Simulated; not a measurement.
# B2Na2P4K4, r2SCAN: a self-consistent calculation at fixed positions

Program: an electronic-structure code (development build), plane waves with its own PAW datasets. The cell is strained, with displaced atoms. It was generated, and needn't be a real material.

## Input

Lengths are in Å, energies in eV and positions fractional. Keys for the starting density, mixing and convergence are left out.

```yaml
crystal:
  lattice:
    - [0.107363, 5.020709, 0.137969]
    - [6.230976, -2.375575, -0.155761]
    - [0.133165, 2.22298, -10.139907]
  atoms:
    - { symbol: B, position: [0.497713, 0.994985, 0.997085] }
    - { symbol: Na, position: [0.291864, 0.458961, 0.871976] }
    - { symbol: Na, position: [0.729119, 0.546769, 0.128768] }
    - { symbol: P, position: [0.470801, 0.31044, 0.373291] }
    - { symbol: P, position: [0.539979, 0.691306, 0.628721] }
    - { symbol: K, position: [0.024015, 0.860677, 0.817171] }
    - { symbol: K, position: [0.989742, 0.146436, 0.17785] }
    - { symbol: B, position: [0.496258, 0.492925, 0.495492] }
    - { symbol: P, position: [0.345554, 0.767559, 0.077151] }
    - { symbol: P, position: [0.647184, 0.240639, 0.911516] }
    - { symbol: K, position: [0.180781, 0.759874, 0.409841] }
    - { symbol: K, position: [0.831967, 0.251295, 0.589674] }
kpoints:
  mp_grid: { grid: [4, 3, 2], shift: [0.0, 0.5, 0.0] }
magnetization:
  spin_polarized: false
scf:
  occupations: { method: cold, width: 0.031 }
  lower_state_search: "off"
hamiltonian:
  pseudopotentials: { kind: paw }
  xc: r2scan
basis:
  ecutwfc: 500
```

## Result

- Free energy: -12502.7839 eV per cell, -1041.8987 eV per atom (its zero depends on the PAW datasets)
- Energy extrapolated to zero smearing: -12502.7839 eV per cell
- Valence electrons: 80
- k-points at the start of the run: 14
- Spin: not polarised

Electrons near each atom are the smooth valence density's integral over a sphere (radii in Å: B 1.15, Na 1.40, P 1.39, K 1.40). The spheres may overlap, only waves up to 11 Å⁻¹ are summed, and the values aren't ionic charges.

| Atom | Electrons |
|---|---|
| B 1 | 3.31 |
| Na 2 | 8.31 |
| Na 3 | 8.28 |
| P 4 | 4.80 |
| P 5 | 4.60 |
| K 6 | 7.83 |
| K 7 | 7.82 |
| B 8 | 3.05 |
| P 9 | 4.94 |
| P 10 | 4.77 |
| K 11 | 7.84 |
| K 12 | 7.84 |

Long-wave Fourier components of the smooth valence density, as its integral over the cell times exp(-iG·r), in electrons:

| h k l | d, Å | Re | Im |
|---|---|---|---|
| 0 0 1 | 10.195 | 6.47 | 0.42 |
| 0 1 0 | 6.279 | -8.27 | 0.02 |
| 0 1 1 | 5.403 | -0.56 | 0.26 |
| 0 1 -1 | 5.292 | 0.87 | 0.21 |
| 0 0 2 | 5.097 | 4.50 | 0.21 |
| 1 0 0 | 4.649 | 1.24 | -0.58 |
| 1 0 1 | 4.560 | 1.36 | -0.81 |
| 1 -1 0 | 4.533 | 0.22 | -0.84 |
| 1 -1 1 | 4.418 | 0.46 | 0.07 |
| 0 1 2 | 4.004 | -7.73 | 0.21 |
| 1 0 -1 | 3.963 | -2.91 | 0.32 |
| 0 1 -2 | 3.913 | 0.25 | -0.06 |
| 1 -1 -1 | 3.912 | 11.4 | -0.43 |
| 1 0 2 | 3.802 | 12.0 | -2.17 |

This state isn't known to be the ground state.
